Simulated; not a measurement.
# O8Zn4Sr4, a composed functional: a self-consistent calculation at fixed positions

Program: an electronic-structure code (development build), plane waves with its own PAW datasets. The cell is a slab in vacuum. It was generated, and needn't be a real material.

## Input

Lengths are in Å, energies in eV and positions fractional. Keys for the starting density, mixing and convergence are left out.

```yaml
crystal:
  lattice:
    - [5.717069, 0.0, 0.0]
    - [0.130325, -11.214642, 0.0]
    - [0.0, 0.0, 18.73119316]
  atoms:
    - { symbol: O, position: [0.760236, 0.466634, 0.45470911] }
    - { symbol: O, position: [0.745723, 0.962106, 0.54251677] }
    - { symbol: O, position: [0.237205, 0.546653, 0.5462115] }
    - { symbol: O, position: [0.249472, 0.034382, 0.4537885] }
    - { symbol: Zn, position: [0.211142, 0.640894, 0.45626139] }
    - { symbol: Zn, position: [0.294158, 0.130509, 0.54427269] }
    - { symbol: Zn, position: [0.805663, 0.363521, 0.54154544] }
    - { symbol: Zn, position: [0.722666, 0.864185, 0.45432411] }
    - { symbol: O, position: [0.960169, 0.741454, 0.45675243] }
    - { symbol: O, position: [0.5306, 0.236578, 0.54265432] }
    - { symbol: O, position: [0.045719, 0.256647, 0.54361182] }
    - { symbol: O, position: [0.45108, 0.754526, 0.45431259] }
    - { symbol: Sr, position: [0.811574, 0.134501, 0.45406207] }
    - { symbol: Sr, position: [0.666798, 0.630962, 0.54309695] }
    - { symbol: Sr, position: [0.182528, 0.87285, 0.54140404] }
    - { symbol: Sr, position: [0.306758, 0.367192, 0.45432334] }
kpoints:
  mp_grid: { grid: [3, 2, 1], shift: [0.0, 0.5, 0.0] }
magnetization:
  spin_polarized: false
scf:
  occupations: { method: fermi_dirac }
  lower_state_search: "off"
hamiltonian:
  pseudopotentials: { kind: paw }
  xc: { exchange: r2scan, correlation: pbesol }
efield:
  axis: 3
  dipole_correction: true
basis:
  ecutwfc: 500
```

## Result

- Free energy: -32131.3721 eV per cell, -2008.2108 eV per atom (its zero depends on the PAW datasets)
- Energy extrapolated to zero smearing: -32131.3717 eV per cell
- Valence electrons: 136
- k-points at the start of the run: 3
- Spin: not polarised

Electrons near each atom are the smooth valence density's integral over a sphere (radii in Å: O 0.95, Zn 1.40, Sr 1.40). The spheres may overlap, only waves up to 11 Å⁻¹ are summed, and the values aren't ionic charges.

| Atom | Electrons |
|---|---|
| O 1 | 5.54 |
| O 2 | 5.56 |
| O 3 | 5.56 |
| O 4 | 5.55 |
| Zn 5 | 11.99 |
| Zn 6 | 11.77 |
| Zn 7 | 11.66 |
| Zn 8 | 11.59 |
| O 9 | 5.74 |
| O 10 | 5.70 |
| O 11 | 5.73 |
| O 12 | 5.70 |
| Sr 13 | 8.04 |
| Sr 14 | 8.05 |
| Sr 15 | 8.06 |
| Sr 16 | 8.02 |

Long-wave Fourier components of the smooth valence density, as the integral over the cell of the density times exp(-iG·r), in electrons:

| h k l | d, Å | Re | Im |
|---|---|---|---|
| 0 0 1 | 18.731 | -129 | -0.85 |
| 0 1 0 | 11.215 | 0.86 | 0.79 |
| 0 1 1 | 9.622 | 6.80 | -0.77 |
| 0 1 -1 | 9.622 | -8.41 | -0.74 |
| 0 0 2 | 9.366 | 110 | 1.45 |
| 0 1 2 | 7.189 | -13.8 | 0.62 |
| 0 1 -2 | 7.189 | 15.2 | 0.65 |
| 0 0 3 | 6.244 | -82.4 | -1.61 |
| 1 0 0 | 5.717 | 1.68 | -1.37 |
| 0 2 0 | 5.607 | -10.3 | -1.39 |
| 1 0 1 | 5.468 | -1.11 | 0.99 |
| 1 0 -1 | 5.468 | -2.17 | 1.52 |
| 0 1 3 | 5.455 | 19.6 | -0.33 |
| 0 1 -3 | 5.455 | -20.5 | -0.55 |

This state isn't known to be the ground state.
